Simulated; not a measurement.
# F6In2, PBE: a self-consistent calculation at fixed positions

Program: an electronic-structure code (development build), plane waves with its own PAW datasets. The cell is strained, with displaced atoms. It was generated, and needn't be a real material.

## Input

Lengths are in Å, energies in eV and positions fractional. Keys for the starting density, mixing and convergence are left out.

```yaml
crystal:
  lattice:
    - [1.416889, -4.480138, 0.012592]
    - [0.015517, 2.485119, -4.012253]
    - [6.267676, 4.493347, -0.034387]
  atoms:
    - { symbol: F, position: [0.816999, 0.748917, 0.745963] }
    - { symbol: F, position: [0.24193, 0.340069, 0.763974] }
    - { symbol: F, position: [0.682639, 0.162064, 0.769176] }
    - { symbol: F, position: [0.13199, 0.246644, 0.24382] }
    - { symbol: F, position: [0.76742, 0.647381, 0.263166] }
    - { symbol: F, position: [0.333665, 0.870001, 0.236304] }
    - { symbol: In, position: [0.98415, 0.971278, 0.992422] }
    - { symbol: In, position: [0.499272, 0.510662, 0.471495] }
kpoints:
  mp_grid: { grid: [5, 5, 3], shift: [0.5, 0.0, 0.0] }
magnetization:
  spin_polarized: false
scf:
  occupations: { method: fermi_dirac }
  lower_state_search: "off"
hamiltonian:
  pseudopotentials: { kind: paw }
  xc: pbe
basis:
  ecutwfc: 420
```

## Result

- Free energy: -16043.3203 eV per cell, -2005.4150 eV per atom (its zero depends on the PAW datasets)
- Energy extrapolated to zero smearing: -16043.2991 eV per cell
- Valence electrons: 68
- k-points at the start of the run: 38
- Spin: not polarised

Electrons near each atom are the smooth valence density's integral over a sphere (radii in Å: F 0.96, In 1.40). The spheres may overlap, only waves up to 11 Å⁻¹ are summed, and the values aren't ionic charges.

| Atom | Electrons |
|---|---|
| F 1 | 6.63 |
| F 2 | 6.61 |
| F 3 | 6.63 |
| F 4 | 6.64 |
| F 5 | 6.67 |
| F 6 | 6.65 |
| In 7 | 11.11 |
| In 8 | 11.00 |

Long-wave Fourier components of the smooth valence density, as its integral over the cell times exp(-iG·r), in electrons:

| h k l | d, Å | Re | Im |
|---|---|---|---|
| 0 0 1 | 7.196 | 1.73 | -1.44 |
| 1 -1 -1 | 4.017 | 2.13 | -0.74 |
| 0 1 0 | 4.003 | 0.42 | 1.14 |
| 1 0 0 | 3.989 | 2.01 | 2.16 |
| 0 1 1 | 3.822 | 25.3 | 0.72 |
| 1 -1 0 | 3.809 | 24.9 | 0.19 |
| 1 0 -1 | 3.802 | 25.5 | -0.81 |
| 0 0 2 | 3.598 | -19.5 | 5.46 |
| 1 -1 -2 | 3.267 | 8.33 | -4.40 |
| 0 1 -1 | 3.245 | 9.29 | -1.63 |
| 1 0 1 | 3.242 | 6.85 | 0.21 |
| 0 1 2 | 2.973 | 1.38 | -0.35 |
| 1 0 -2 | 2.960 | 0.60 | 1.79 |
| 1 -1 1 | 2.956 | -3.75 | -0.07 |

This state isn't known to be the ground state.
